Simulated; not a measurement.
# C4O8, r2SCAN: a self-consistent calculation at fixed positions

Program: an electronic-structure code (development build), plane waves with its own PAW datasets. The cell is strained, with displaced atoms. It was generated, and needn't be a real material.

## Input

Lengths are in Å, energies in eV and positions fractional. Keys for the starting density, mixing and convergence are left out.

```yaml
crystal:
  lattice:
    - [5.69837143, 0.00481361, -0.00057013]
    - [0.00481361, 5.67931549, 0.00049745]
    - [-0.00057013, 0.00049745, 5.68006999]
  atoms:
    - { symbol: C, position: [0.99193589, 0.00467506, 0.00084839] }
    - { symbol: C, position: [0.50495036, 0.9797178, 0.49115322] }
    - { symbol: C, position: [0.4963451, 0.51387667, 0.99102894] }
    - { symbol: C, position: [0.01512338, 0.49544826, 0.49741039] }
    - { symbol: O, position: [0.10488326, 0.10849239, 0.11090241] }
    - { symbol: O, position: [0.3848227, 0.88918553, 0.60672668] }
    - { symbol: O, position: [0.61360212, 0.39465681, 0.89199812] }
    - { symbol: O, position: [0.88804829, 0.60984009, 0.39633072] }
    - { symbol: O, position: [0.8816959, 0.88586137, 0.8824315] }
    - { symbol: O, position: [0.61045743, 0.10508059, 0.38766373] }
    - { symbol: O, position: [0.38146313, 0.60826853, 0.09927101] }
    - { symbol: O, position: [0.11565472, 0.40286832, 0.61117736] }
kpoints:
  mp_grid: { grid: [3, 3, 3], shift: [0.5, 0.0, 0.5] }
magnetization:
  spin_polarized: false
scf:
  occupations: { method: fermi_dirac }
  lower_state_search: "off"
hamiltonian:
  pseudopotentials: { kind: paw }
  xc: r2scan
basis:
  ecutwfc: 500
```

## Result

- Free energy: -5546.6653 eV per cell, -462.2221 eV per atom (its zero depends on the PAW datasets)
- Energy extrapolated to zero smearing: -5546.6653 eV per cell
- Valence electrons: 64
- k-points at the start of the run: 14
- Spin: not polarised

Electrons near each atom are the smooth valence density's integral over a sphere (radii in Å: C 1.06, O 0.95). The spheres may overlap, only waves up to 11 Å⁻¹ are summed, and the values aren't ionic charges.

| Atom | Electrons |
|---|---|
| C 1 | 6.62 |
| C 2 | 6.81 |
| C 3 | 7.01 |
| C 4 | 7.09 |
| O 5 | 6.22 |
| O 6 | 6.22 |
| O 7 | 6.17 |
| O 8 | 6.13 |
| O 9 | 6.08 |
| O 10 | 6.17 |
| O 11 | 6.29 |
| O 12 | 6.37 |

Long-wave Fourier components of the smooth valence density, as its integral over the cell times exp(-iG·r), in electrons:

| h k l | d, Å | Re | Im |
|---|---|---|---|
| 1 0 0 | 5.698 | 0.14 | -0.01 |
| 0 0 1 | 5.680 | -0.06 | 0.41 |
| 0 1 0 | 5.679 | -0.42 | 1.25 |
| 1 1 0 | 4.026 | -0.11 | 0.50 |
| 1 0 -1 | 4.023 | -0.20 | 0.43 |
| 1 0 1 | 4.022 | -0.27 | 0.20 |
| 1 -1 0 | 4.019 | -0.35 | 1.35 |
| 0 1 1 | 4.016 | -0.92 | -1.36 |
| 0 1 -1 | 4.016 | 0.42 | 0.43 |
| 1 1 -1 | 3.285 | 26.3 | -0.46 |
| 1 1 1 | 3.285 | 25.7 | -0.03 |
| 1 -1 -1 | 3.281 | 25.7 | -0.21 |
| 1 -1 1 | 3.280 | 25.7 | 0.89 |
| 2 0 0 | 2.849 | 12.6 | -0.01 |

This state isn't known to be the ground state.
